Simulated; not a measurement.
# Cs2Cd2Cl5, r2SCAN: a self-consistent calculation at fixed positions

Program: an electronic-structure code (development build), plane waves with its own PAW datasets. The cell is a crystal's, with a point defect. It was generated, and needn't be a real material.

## Input

Lengths are in Å, energies in eV and positions fractional. Keys for the starting density, mixing and convergence are left out.

```yaml
crystal:
  lattice:
    - [5.384357, -0.058423, -5.285344]
    - [0.022733, 5.304016, 0.081156]
    - [5.398729, 0.103889, 5.299715]
  atoms:
    - { symbol: Cs, position: [0.006775, 0.997379, 0.994187] }
    - { symbol: Cs, position: [0.487659, 0.002418, 0.492015] }
    - { symbol: Cd, position: [0.000669, 0.48107, 0.506737] }
    - { symbol: Cd, position: [0.506476, 0.509232, 0.996021] }
    - { symbol: Cl, position: [0.257652, 0.515222, 0.753133] }
    - { symbol: Cl, position: [0.997424, 0.01251, 0.493569] }
    - { symbol: Cl, position: [0.498292, 0.997795, 0.010032] }
    - { symbol: Cl, position: [0.24235, 0.510539, 0.24772] }
    - { symbol: Cl, position: [0.746206, 0.529953, 0.759633] }
kpoints:
  mp_grid: { grid: [3, 4, 3], shift: [0.5, 0.0, 0.5] }
magnetization:
  spin_polarized: false
scf:
  occupations: { method: fermi_dirac, width: 0.013 }
  lower_state_search: "off"
hamiltonian:
  pseudopotentials: { kind: paw }
  xc: r2scan
basis:
  ecutwfc: 500
```

## Result

- Free energy: -33340.0764 eV per cell, -3704.4529 eV per atom (its zero depends on the PAW datasets)
- Energy extrapolated to zero smearing: -33340.0753 eV per cell
- Valence electrons: 93
- k-points at the start of the run: 19
- Spin: not polarised

Electrons near each atom are the smooth valence density's integral over a sphere (radii in Å: Cs 1.40, Cd 1.40, Cl 1.28). The spheres may overlap, only waves up to 11 Å⁻¹ are summed, and the values aren't ionic charges.

| Atom | Electrons |
|---|---|
| Cs 1 | 6.67 |
| Cs 2 | 6.67 |
| Cd 3 | 18.59 |
| Cd 4 | 18.60 |
| Cl 5 | 6.23 |
| Cl 6 | 6.23 |
| Cl 7 | 6.22 |
| Cl 8 | 6.21 |
| Cl 9 | 6.23 |

Long-wave Fourier components of the smooth valence density, as its integral over the cell times exp(-iG·r), in electrons:

| h k l | d, Å | Re | Im |
|---|---|---|---|
| 0 0 1 | 7.562 | 0.62 | 6.89 |
| 1 0 0 | 7.543 | -0.12 | -6.60 |
| 1 0 1 | 5.391 | -39.7 | 1.24 |
| 0 1 0 | 5.302 | -27.7 | 0.59 |
| 1 0 -1 | 5.291 | -28.0 | 0.72 |
| 0 1 1 | 4.399 | -1.64 | -3.20 |
| 1 -1 0 | 4.370 | 0.34 | 7.27 |
| 1 1 0 | 4.306 | 0.00 | 0.85 |
| 0 1 -1 | 4.286 | 0.52 | 10.2 |
| 1 -1 -1 | 3.804 | 25.5 | -3.53 |
| 1 1 1 | 3.796 | 34.4 | 0.52 |
| 0 0 2 | 3.781 | 34.4 | 0.63 |
| 2 0 0 | 3.772 | 34.4 | -1.03 |
| 1 -1 1 | 3.764 | 34.1 | -0.52 |

This state isn't known to be the ground state.
